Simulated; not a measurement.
# Hg4Br4S4Cu4, a composed functional: a self-consistent calculation at fixed positions

Program: an electronic-structure code (development build), plane waves with its own PAW datasets. The cell is strained, with displaced atoms. It was generated, and needn't be a real material.

## Input

Lengths are in Å, energies in eV and positions fractional. Keys for the starting density, mixing and convergence are left out.

```yaml
crystal:
  lattice:
    - [10.061523, 0.030466, 0.00164]
    - [0.027954, 9.279926, 0.004604]
    - [0.000678, 0.002074, 4.117777]
  atoms:
    - { symbol: Hg, position: [0.229858, 0.200659, 0.436571] }
    - { symbol: Hg, position: [0.754262, 0.763534, 0.476075] }
    - { symbol: Br, position: [0.253683, 0.001087, 0.011723] }
    - { symbol: Br, position: [0.756316, 0.03443, 0.99535] }
    - { symbol: Hg, position: [0.50458, 0.475238, 0.494852] }
    - { symbol: Hg, position: [0.001715, 0.49865, 0.499116] }
    - { symbol: S, position: [0.481012, 0.24403, 0.500379] }
    - { symbol: S, position: [0.537022, 0.765154, 0.461116] }
    - { symbol: S, position: [0.977157, 0.779892, 0.494662] }
    - { symbol: S, position: [0.019398, 0.260865, 0.539159] }
    - { symbol: Br, position: [0.271662, 0.529287, 0.022152] }
    - { symbol: Br, position: [0.719354, 0.499863, 0.964361] }
    - { symbol: Cu, position: [0.608092, 0.181637, 0.03911] }
    - { symbol: Cu, position: [0.432837, 0.7662, 0.933015] }
    - { symbol: Cu, position: [0.048855, 0.778747, 0.012079] }
    - { symbol: Cu, position: [0.918493, 0.166538, 0.983545] }
kpoints:
  mp_grid: { grid: [2, 2, 5], shift: [0.5, 0.5, 0.0] }
magnetization:
  spin_polarized: false
scf:
  occupations: { method: methfessel_paxton, width: 0.099 }
  lower_state_search: "off"
hamiltonian:
  pseudopotentials: { kind: paw }
  xc: { exchange: rpbe, correlation: lda }
basis:
  ecutwfc: 420
```

## Result

- Free energy: -97346.2412 eV per cell, -6084.1401 eV per atom (its zero depends on the PAW datasets)
- Energy extrapolated to zero smearing: -97346.2412 eV per cell
- Valence electrons: 208
- k-points at the start of the run: 10
- Spin: not polarised

Electrons near each atom are the smooth valence density's integral over a sphere (radii in Å: Hg 1.40, Br 1.40, S 1.32, Cu 1.40). The spheres may overlap, only waves up to 11 Å⁻¹ are summed, and the values aren't ionic charges.

| Atom | Electrons |
|---|---|
| Hg 1 | 18.75 |
| Hg 2 | 18.89 |
| Br 3 | 6.14 |
| Br 4 | 6.78 |
| Hg 5 | 18.72 |
| Hg 6 | 18.65 |
| S 7 | 5.60 |
| S 8 | 5.63 |
| S 9 | 5.67 |
| S 10 | 5.73 |
| Br 11 | 6.10 |
| Br 12 | 6.15 |
| Cu 13 | 18.76 |
| Cu 14 | 18.39 |
| Cu 15 | 18.58 |
| Cu 16 | 18.79 |

Long-wave Fourier components of the smooth valence density, as its integral over the cell times exp(-iG·r), in electrons:

| h k l | d, Å | Re | Im |
|---|---|---|---|
| 1 0 0 | 10.061 | 3.33 | 8.66 |
| 0 1 0 | 9.280 | -6.82 | 1.11 |
| 1 1 0 | 6.842 | 0.66 | 3.67 |
| 1 -1 0 | 6.801 | 11.1 | 2.74 |
| 2 0 0 | 5.031 | 35.2 | -4.42 |
| 0 2 0 | 4.640 | -46.8 | -20.6 |
| 2 1 0 | 4.434 | -36.9 | 11.0 |
| 2 -1 0 | 4.412 | -17.7 | -8.51 |
| 1 2 0 | 4.223 | 4.95 | -6.76 |
| 1 -2 0 | 4.204 | -7.32 | 1.39 |
| 0 0 1 | 4.118 | 5.57 | -5.58 |
| 1 0 1 | 3.811 | -0.75 | 3.28 |
| 1 0 -1 | 3.811 | 1.35 | 6.33 |
| 0 1 1 | 3.765 | 32.8 | 0.64 |

This state isn't known to be the ground state.
